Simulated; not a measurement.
# S4Cr3, PBE with spin-orbit coupling: a self-consistent calculation at fixed positions

Program: an electronic-structure code (development build), plane waves with its own PAW datasets. The cell is a known structure type with other elements put in, then strained and with its atoms displaced. It was generated, and needn't be a real material.

## Input

Lengths are in Å, energies in eV and positions fractional. Keys for the starting density, mixing and convergence are left out.

```yaml
crystal:
  lattice:
    - [-0.071883, 3.528429, -0.118598]
    - [2.926415, -2.016279, 5.803244]
    - [6.180269, -0.125497, -0.034319]
  atoms:
    - { symbol: S, position: [0.907308, 0.733066, 0.481965] }
    - { symbol: S, position: [0.116239, 0.260657, 0.52546] }
    - { symbol: Cr, position: [0.292245, 0.491535, 0.767914], spin: 3, spin_axis: [0.99978, -0.0203, -0.00555] }
    - { symbol: Cr, position: [0.85254, 0.550156, 0.216358], spin: -3, spin_axis: [0.99978, -0.0203, -0.00555] }
    - { symbol: S, position: [0.330682, 0.757915, 0.962201] }
    - { symbol: S, position: [0.606818, 0.230812, 0.067045] }
    - { symbol: Cr, position: [0.536622, 0.017325, 0.480804], spin: 3, spin_axis: [0.99978, -0.0203, -0.00555] }
kpoints:
  mp_grid: { grid: [5, 3, 3], shift: [0.5, 0.5, 0.5] }
magnetization:
  noncollinear: true
  spin_orbit: true
scf:
  occupations: { method: fermi_dirac, width: 0.0235 }
hamiltonian:
  pseudopotentials: { kind: paw_fr }
  xc: pbe
basis:
  ecutwfc: 420
```

## Result

- Free energy: -13745.0040 eV per cell, -1963.5720 eV per atom (its zero depends on the PAW datasets)
- Energy extrapolated to zero smearing: -13745.0023 eV per cell
- Valence electrons: 66
- k-points at the start of the run: 45
- Spin: spinor wavefunctions
- Total spin moment of the cell: about (4.9, -0.5, -6.1) μB

Electrons near each atom are the smooth valence density's integral over a sphere (radii in Å: S 1.32, Cr 1.40). The spheres may overlap, only waves up to 11 Å⁻¹ are summed, and the values aren't ionic charges. The spin moments are the program's own, under a smooth weight round each atom that overlaps its neighbours', so an atom can show some of a neighbour's spin and they needn't add up to the total.

| Atom | Electrons | Spin moment (x, y, z), μB |
|---|---|---|
| S 1 | 5.45 | 0.02, 0.00, -0.02 |
| S 2 | 5.42 | 0.04, 0.01, -0.02 |
| Cr 3 | 13.12 | 0.04, -0.99, -2.67 |
| Cr 4 | 13.52 | 1.57, -0.17, -2.07 |
| S 5 | 5.53 | 0.05, 0.00, -0.05 |
| S 6 | 5.35 | 0.01, 0.01, 0.02 |
| Cr 7 | 13.34 | 2.69, 0.70, -0.62 |

Long-wave Fourier components of the smooth valence density, as the integral over the cell of the density times exp(-iG·r), in electrons:

| h k l | d, Å | Re | Im |
|---|---|---|---|
| 0 1 0 | 5.750 | -11.7 | 1.78 |
| 0 0 1 | 5.536 | -8.51 | -1.90 |
| 0 1 1 | 5.344 | -11.7 | -0.07 |
| 1 -1 0 | 3.431 | -11.9 | 0.12 |
| 0 1 -1 | 3.320 | -14.2 | 3.78 |
| 1 0 0 | 3.304 | -5.23 | -0.52 |
| 0 2 1 | 3.196 | -13.7 | 2.00 |
| 1 -1 -1 | 3.116 | 21.4 | -9.89 |
| 0 1 2 | 3.086 | 23.4 | 1.20 |
| 1 0 1 | 3.002 | 20.9 | -8.27 |
| 0 2 0 | 2.875 | 15.6 | -7.02 |
| 1 -2 -1 | 2.785 | -0.70 | 3.54 |
| 0 0 2 | 2.768 | -0.23 | -0.45 |
| 1 -1 1 | 2.751 | -15.0 | 4.79 |

This state isn't known to be the ground state.
